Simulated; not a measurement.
# Cu2Ga2S4, r2SCAN +U with spin-orbit coupling: a self-consistent calculation at fixed positions

Program: an electronic-structure code (development build), plane waves with its own PAW datasets. The cell is a known structure type with other elements put in, at an estimated volume. It was generated, and needn't be a real material.

## Input

Lengths are in Å, energies in eV and positions fractional. Keys for the starting density, mixing and convergence are left out.

```yaml
crystal:
  lattice:
    - [0.0, 5.495924, 0.0]
    - [5.495924, 0.0, 0.0]
    - [2.747962, 2.747962, -5.39215]
  atoms:
    - { symbol: Cu, position: [0.0, 0.0, 0.0], spin: 1, spin_axis: [0.41344, 0.41344, -0.81126] }
    - { symbol: Cu, position: [0.75, 0.25, 0.5], spin: 1, spin_axis: [0.41344, 0.41344, -0.81126] }
    - { symbol: Ga, position: [0.5, 0.5, 0.0] }
    - { symbol: Ga, position: [0.25, 0.75, 0.5] }
    - { symbol: S, position: [0.375, 0.37562, 0.75] }
    - { symbol: S, position: [0.62438, 0.125, 0.25] }
    - { symbol: S, position: [0.875, 0.87438, 0.75] }
    - { symbol: S, position: [0.12562, 0.625, 0.25] }
kpoints:
  mp_grid: { grid: [4, 4, 4], shift: [0.0, 0.0, 0.5] }
magnetization:
  noncollinear: true
  spin_orbit: true
scf:
  occupations: { method: fermi_dirac, width: 0.0713 }
hamiltonian:
  pseudopotentials: { kind: paw_fr }
  xc: r2scan
  hubbard:
    projectors: all-electron-ortho-atomic
    sites: [{ species: Cu, l: d, u_eff: 4.81 }]
basis:
  ecutwfc: 500
```

## Result

- Free energy: -24461.4799 eV per cell, -3057.6850 eV per atom (its zero depends on the PAW datasets)
- Energy extrapolated to zero smearing: -24461.4799 eV per cell
- Valence electrons: 88
- k-points at the start of the run: 32
- Spin: spinor wavefunctions, with every site's spin moment under 0.01 μB

Electrons near each atom are the smooth valence density's integral over a sphere (radii in Å: Cu 1.40, Ga 1.40, S 1.32). The spheres may overlap, only waves up to 11 Å⁻¹ are summed, and the values aren't ionic charges.

| Atom | Electrons |
|---|---|
| Cu 1 | 18.63 |
| Cu 2 | 18.63 |
| Ga 3 | 12.09 |
| Ga 4 | 12.09 |
| S 5 | 5.40 |
| S 6 | 5.40 |
| S 7 | 5.40 |
| S 8 | 5.40 |

Eigenvalues of the Hubbard occupation matrices (spin and orbital together):

- Cu 1 3d: 0.99 0.99 0.99 0.99 0.99 0.99 0.99 0.99 0.99 0.99
- Cu 2 3d: 0.99 0.99 0.99 0.99 0.99 0.99 0.99 0.99 0.99 0.99

Long-wave Fourier components of the smooth valence density, as its integral over the cell times exp(-iG·r), in electrons:

| h k l | d, Å | Re | Im |
|---|---|---|---|
| 0 1 0 | 4.897 | 6.07 | -6.07 |
| 0 1 1 | 4.897 | 6.07 | 6.07 |
| 1 0 0 | 4.897 | 6.07 | 6.07 |
| 1 0 1 | 4.897 | 6.07 | -6.07 |
| 1 1 0 | 3.153 | 48.4 | 11.4 |
| 1 1 2 | 3.153 | 48.4 | -11.4 |
| 1 -1 1 | 3.153 | 48.4 | 11.4 |
| 1 -1 -1 | 3.153 | 48.4 | -11.4 |
| 0 1 2 | 3.008 | 5.72 | -5.72 |
| 0 1 -1 | 3.008 | 5.72 | 5.72 |
| 1 0 2 | 3.008 | 5.72 | 5.72 |
| 1 0 -1 | 3.008 | 5.72 | -5.72 |
| 0 2 1 | 2.748 | 36.4 | 0.00 |
| 2 0 1 | 2.748 | 36.4 | 0.00 |

This state isn't known to be the ground state.
